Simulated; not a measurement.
# Ca2Ti2N4, a composed functional: a self-consistent calculation at fixed positions

Program: an electronic-structure code (development build), plane waves with its own PAW datasets. The cell matches entry 4002732 of the Crystallography Open Database, at 0.977 times its volume per atom.

## Input

Lengths are in Å, energies in eV and positions fractional. Keys for the starting density, mixing and convergence are left out.

```yaml
crystal:
  lattice:
    - [3.90658224, 0.0, 0.0]
    - [0.0, 3.58564011, 0.0]
    - [0.0, 0.0, 7.48477935]
  atoms:
    - { symbol: Ca, position: [0.25, 0.75, 0.849] }
    - { symbol: Ca, position: [0.75, 0.25, 0.151] }
    - { symbol: Ti, position: [0.25, 0.75, 0.414] }
    - { symbol: Ti, position: [0.75, 0.25, 0.586] }
    - { symbol: "N", position: [0.25, 0.25, 0.5255] }
    - { symbol: "N", position: [0.75, 0.75, 0.4745] }
    - { symbol: "N", position: [0.25, 0.75, 0.1632] }
    - { symbol: "N", position: [0.75, 0.25, 0.8368] }
kpoints:
  mp_grid: { grid: [5, 5, 3], shift: [0.5, 0.5, 0.5] }
magnetization:
  spin_polarized: false
scf:
  occupations: { method: fermi_dirac }
  lower_state_search: "off"
hamiltonian:
  pseudopotentials: { kind: paw }
  xc:
    exchange: { pbe: { weight: 1.0, kappa: 0.627, mu: 0.2478 } }
    correlation: pbe
basis:
  ecutwfc: 420
```

## Result

- Free energy: -10203.3639 eV per cell, -1275.4205 eV per atom (its zero depends on the PAW datasets)
- Energy extrapolated to zero smearing: -10203.3637 eV per cell
- Valence electrons: 64
- k-points at the start of the run: 18
- Spin: not polarised

Electrons near each atom are the smooth valence density's integral over a sphere (radii in Å: Ca 1.40, Ti 1.40, N 1.02). The spheres may overlap, only waves up to 11 Å⁻¹ are summed, and the values aren't ionic charges.

| Atom | Electrons |
|---|---|
| Ca 1 | 8.54 |
| Ca 2 | 8.54 |
| Ti 3 | 12.12 |
| Ti 4 | 12.12 |
| N 5 | 5.07 |
| N 6 | 5.07 |
| N 7 | 4.83 |
| N 8 | 4.83 |

Long-wave Fourier components of the smooth valence density, as its integral over the cell times exp(-iG·r), in electrons:

| h k l | d, Å | Re | Im |
|---|---|---|---|
| 0 0 1 | 7.485 | -12.7 | 0.00 |
| 0 0 2 | 3.742 | 7.53 | 0.00 |
| 1 0 1 | 3.463 | -3.57 | 0.00 |
| 1 0 -1 | 3.463 | 3.57 | 0.00 |
| 0 1 1 | 3.234 | 5.80 | 0.00 |
| 0 1 -1 | 3.234 | -5.80 | 0.00 |
| 1 0 2 | 2.703 | 13.8 | 0.00 |
| 1 0 -2 | 2.703 | -13.8 | 0.00 |
| 1 1 0 | 2.642 | 23.1 | 0.00 |
| 1 -1 0 | 2.642 | -23.1 | 0.00 |
| 0 1 2 | 2.589 | -17.3 | 0.00 |
| 0 1 -2 | 2.589 | 17.3 | 0.00 |
| 0 0 3 | 2.495 | -19.7 | 0.00 |
| 1 1 1 | 2.491 | 3.73 | 0.00 |

This state isn't known to be the ground state.
